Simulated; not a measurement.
# ScSi12, r2SCAN: a self-consistent calculation at fixed positions

Program: an electronic-structure code (development build), plane waves with its own PAW datasets. The cell is a known structure type with other elements put in, at an estimated volume. It was generated, and needn't be a real material.

## Input

Lengths are in Å, energies in eV and positions fractional. Keys for the starting density, mixing and convergence are left out.

```yaml
crystal:
  lattice:
    - [0.0, 4.764553, 4.764553]
    - [4.764553, 0.0, 4.764553]
    - [4.764553, 4.764553, 0.0]
  atoms:
    - { symbol: Sc, position: [0.0, 0.0, 0.0] }
    - { symbol: Si, position: [0.837, 0.5, 0.5] }
    - { symbol: Si, position: [0.837, 0.5, 0.163] }
    - { symbol: Si, position: [0.5, 0.837, 0.163] }
    - { symbol: Si, position: [0.5, 0.837, 0.5] }
    - { symbol: Si, position: [0.163, 0.5, 0.5] }
    - { symbol: Si, position: [0.5, 0.163, 0.5] }
    - { symbol: Si, position: [0.5, 0.163, 0.837] }
    - { symbol: Si, position: [0.163, 0.5, 0.837] }
    - { symbol: Si, position: [0.163, 0.837, 0.5] }
    - { symbol: Si, position: [0.5, 0.5, 0.837] }
    - { symbol: Si, position: [0.5, 0.5, 0.163] }
    - { symbol: Si, position: [0.837, 0.163, 0.5] }
kpoints:
  mp_grid: { grid: [3, 3, 3], shift: [0.0, 0.0, 0.0] }
magnetization:
  spin_polarized: false
scf:
  occupations: { method: cold, width: 0.0343 }
  lower_state_search: "off"
hamiltonian:
  pseudopotentials: { kind: paw }
  xc: r2scan
basis:
  ecutwfc: 500
```

## Result

- Free energy: -9797.4009 eV per cell, -753.6462 eV per atom (its zero depends on the PAW datasets)
- Energy extrapolated to zero smearing: -9797.3987 eV per cell
- Valence electrons: 59
- k-points at the start of the run: 4
- Spin: not polarised

Electrons near each atom are the smooth valence density's integral over a sphere (radii in Å: Sc 1.40, Si 1.40). The spheres may overlap, only waves up to 11 Å⁻¹ are summed, and the values aren't ionic charges.

| Atom | Electrons |
|---|---|
| Sc 1 | 9.11 |
| Si 2 | 4.08 |
| Si 3 | 4.08 |
| Si 4 | 4.08 |
| Si 5 | 4.08 |
| Si 6 | 4.08 |
| Si 7 | 4.08 |
| Si 8 | 4.08 |
| Si 9 | 4.08 |
| Si 10 | 4.08 |
| Si 11 | 4.08 |
| Si 12 | 4.08 |
| Si 13 | 4.08 |

Long-wave Fourier components of the smooth valence density, as its integral over the cell times exp(-iG·r), in electrons:

| h k l | d, Å | Re | Im |
|---|---|---|---|
| 0 0 1 | 5.502 | 0.84 | 0.00 |
| 0 1 0 | 5.502 | 0.84 | 0.00 |
| 1 0 0 | 5.502 | 0.84 | 0.00 |
| 1 1 1 | 5.502 | 0.84 | 0.00 |
| 0 1 1 | 4.765 | 7.85 | 0.00 |
| 1 0 1 | 4.765 | 7.85 | 0.00 |
| 1 1 0 | 4.765 | 7.85 | 0.00 |
| 0 1 -1 | 3.369 | 2.22 | 0.00 |
| 1 0 -1 | 3.369 | 2.22 | 0.00 |
| 1 1 2 | 3.369 | 2.22 | 0.00 |
| 1 2 1 | 3.369 | 2.22 | 0.00 |
| 1 -1 0 | 3.369 | 2.22 | 0.00 |
| 2 1 1 | 3.369 | 2.22 | 0.00 |
| 0 1 2 | 2.873 | 8.80 | 0.00 |

This state isn't known to be the ground state.
